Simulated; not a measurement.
# Ge6Mn6Sc, PBE: a self-consistent calculation at fixed positions

Program: an electronic-structure code (development build), plane waves with its own PAW datasets. The cell matches entry 1521310 of the Crystallography Open Database, at 1.024 times its volume per atom.

## Input

Lengths are in Å, energies in eV and positions fractional. Keys for the starting density, mixing and convergence are left out.

```yaml
crystal:
  lattice:
    - [5.201876, 0.0, 0.0]
    - [-2.600938, 4.50496, 0.0]
    - [0.0, 0.0, 8.139963]
  atoms:
    - { symbol: Ge, position: [0.0, 0.0, 0.166] }
    - { symbol: Ge, position: [0.0, 0.0, 0.834] }
    - { symbol: Mn, position: [0.5, 0.0, 0.252] }
    - { symbol: Mn, position: [0.5, 0.5, 0.252] }
    - { symbol: Mn, position: [0.0, 0.5, 0.252] }
    - { symbol: Mn, position: [0.0, 0.5, 0.748] }
    - { symbol: Mn, position: [0.5, 0.5, 0.748] }
    - { symbol: Mn, position: [0.5, 0.0, 0.748] }
    - { symbol: Sc, position: [0.0, 0.0, 0.5] }
    - { symbol: Ge, position: [0.3333, 0.6667, 0.0] }
    - { symbol: Ge, position: [0.6666, 0.3333, 0.0] }
    - { symbol: Ge, position: [0.3333, 0.6667, 0.5] }
    - { symbol: Ge, position: [0.6666, 0.3333, 0.5] }
kpoints:
  mp_grid: { grid: [4, 4, 3], shift: [0.0, 0.0, 0.0] }
magnetization:
  spin_polarized: false
scf:
  occupations: { method: fermi_dirac }
  lower_state_search: "off"
hamiltonian:
  pseudopotentials: { kind: paw }
  xc: pbe
basis:
  ecutwfc: 420
```

## Result

- Free energy: -51300.8163 eV per cell, -3946.2166 eV per atom (its zero depends on the PAW datasets)
- Energy extrapolated to zero smearing: -51300.4547 eV per cell
- Valence electrons: 185
- k-points at the start of the run: 14
- Spin: not polarised

Electrons near each atom are the smooth valence density's integral over a sphere (radii in Å: Ge 1.40, Mn 1.40, Sc 1.40). The spheres may overlap, only waves up to 11 Å⁻¹ are summed, and the values aren't ionic charges.

| Atom | Electrons |
|---|---|
| Ge 1 | 12.96 |
| Ge 2 | 12.96 |
| Mn 3 | 14.80 |
| Mn 4 | 14.80 |
| Mn 5 | 14.80 |
| Mn 6 | 14.80 |
| Mn 7 | 14.80 |
| Mn 8 | 14.80 |
| Sc 9 | 9.56 |
| Ge 10 | 13.07 |
| Ge 11 | 13.07 |
| Ge 12 | 13.24 |
| Ge 13 | 13.24 |

Long-wave Fourier components of the smooth valence density, as its integral over the cell times exp(-iG·r), in electrons:

| h k l | d, Å | Re | Im |
|---|---|---|---|
| 0 0 1 | 8.140 | 2.16 | 0.00 |
| 0 1 0 | 4.505 | -16.9 | 0.00 |
| 1 0 0 | 4.505 | -16.9 | -0.01 |
| 1 -1 0 | 4.505 | -16.9 | -0.01 |
| 0 0 2 | 4.070 | -31.4 | 0.00 |
| 0 1 1 | 3.942 | 3.76 | 0.00 |
| 0 1 -1 | 3.942 | 3.76 | 0.00 |
| 1 0 1 | 3.942 | 3.76 | 0.00 |
| 1 0 -1 | 3.942 | 3.76 | 0.00 |
| 1 -1 1 | 3.942 | 3.76 | 0.00 |
| 1 -1 -1 | 3.942 | 3.76 | 0.00 |
| 0 1 2 | 3.020 | -1.65 | 0.00 |
| 0 1 -2 | 3.020 | -1.65 | 0.00 |
| 1 0 2 | 3.020 | -1.66 | -0.01 |

This state isn't known to be the ground state.
